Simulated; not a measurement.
# K2F8Ce2Si2, PBE: a self-consistent calculation at fixed positions

Program: an electronic-structure code (development build), plane waves with its own PAW datasets. The cell is a known structure type with other elements put in, at an estimated volume. It was generated, and needn't be a real material.

## Input

Lengths are in Å, energies in eV and positions fractional. Keys for the starting density, mixing and convergence are left out.

```yaml
crystal:
  lattice:
    - [5.874537, 0.0, 0.0]
    - [0.0, 5.938156, 0.0]
    - [-2.3551, 0.0, 7.455346]
  atoms:
    - { symbol: K, position: [0.7217, 0.25, 0.9329] }
    - { symbol: K, position: [0.2783, 0.75, 0.0671] }
    - { symbol: F, position: [0.0005, 0.9982, 0.2732] }
    - { symbol: F, position: [0.9995, 0.4982, 0.7268] }
    - { symbol: F, position: [0.9995, 0.0018, 0.7268] }
    - { symbol: F, position: [0.0005, 0.5018, 0.2732] }
    - { symbol: Ce, position: [0.76945, 0.25, 0.44972] }
    - { symbol: Ce, position: [0.23055, 0.75, 0.55028] }
    - { symbol: Si, position: [0.212, 0.25, 0.3124] }
    - { symbol: Si, position: [0.788, 0.75, 0.6876] }
    - { symbol: F, position: [0.4082, 0.25, 0.1634] }
    - { symbol: F, position: [0.5918, 0.75, 0.8366] }
    - { symbol: F, position: [0.3908, 0.25, 0.5621] }
    - { symbol: F, position: [0.6092, 0.75, 0.4379] }
kpoints:
  mp_grid: { grid: [3, 3, 3], shift: [0.5, 0.0, 0.0] }
magnetization:
  spin_polarized: false
scf:
  occupations: { method: fermi_dirac }
  lower_state_search: "off"
hamiltonian:
  pseudopotentials: { kind: paw }
  xc: pbe
basis:
  ecutwfc: 420
```

## Result

- Free energy: -23969.2529 eV per cell, -1712.0895 eV per atom (its zero depends on the PAW datasets)
- Energy extrapolated to zero smearing: -23968.8147 eV per cell
- Valence electrons: 106
- k-points at the start of the run: 10
- Spin: not polarised

Electrons near each atom are the smooth valence density's integral over a sphere (radii in Å: K 1.40, F 0.96, Ce 1.40, Si 1.40). The spheres may overlap, only waves up to 11 Å⁻¹ are summed, and the values aren't ionic charges.

| Atom | Electrons |
|---|---|
| K 1 | 7.82 |
| K 2 | 7.82 |
| F 3 | 6.71 |
| F 4 | 6.71 |
| F 5 | 6.71 |
| F 6 | 6.71 |
| Ce 7 | 9.37 |
| Ce 8 | 9.37 |
| Si 9 | 4.07 |
| Si 10 | 4.07 |
| F 11 | 6.72 |
| F 12 | 6.72 |
| F 13 | 6.69 |
| F 14 | 6.69 |

Long-wave Fourier components of the smooth valence density, as its integral over the cell times exp(-iG·r), in electrons:

| h k l | d, Å | Re | Im |
|---|---|---|---|
| 0 0 1 | 7.455 | -16.5 | 0.00 |
| 1 0 0 | 5.602 | 5.86 | 0.00 |
| 1 0 -1 | 5.312 | 3.40 | 0.00 |
| 0 1 1 | 4.645 | -9.15 | 0.00 |
| 0 1 -1 | 4.645 | 9.15 | 0.00 |
| 1 1 0 | 4.075 | 7.69 | 0.00 |
| 1 -1 0 | 4.075 | -7.69 | 0.00 |
| 1 1 -1 | 3.959 | 0.24 | 0.00 |
| 1 -1 -1 | 3.959 | -0.24 | 0.00 |
| 1 0 1 | 3.944 | -10.8 | 0.00 |
| 0 0 2 | 3.728 | -4.16 | 0.00 |
| 1 0 -2 | 3.652 | -0.68 | 0.00 |
| 1 1 1 | 3.285 | 7.39 | 0.00 |
| 1 -1 1 | 3.285 | -7.39 | 0.00 |

This state isn't known to be the ground state.
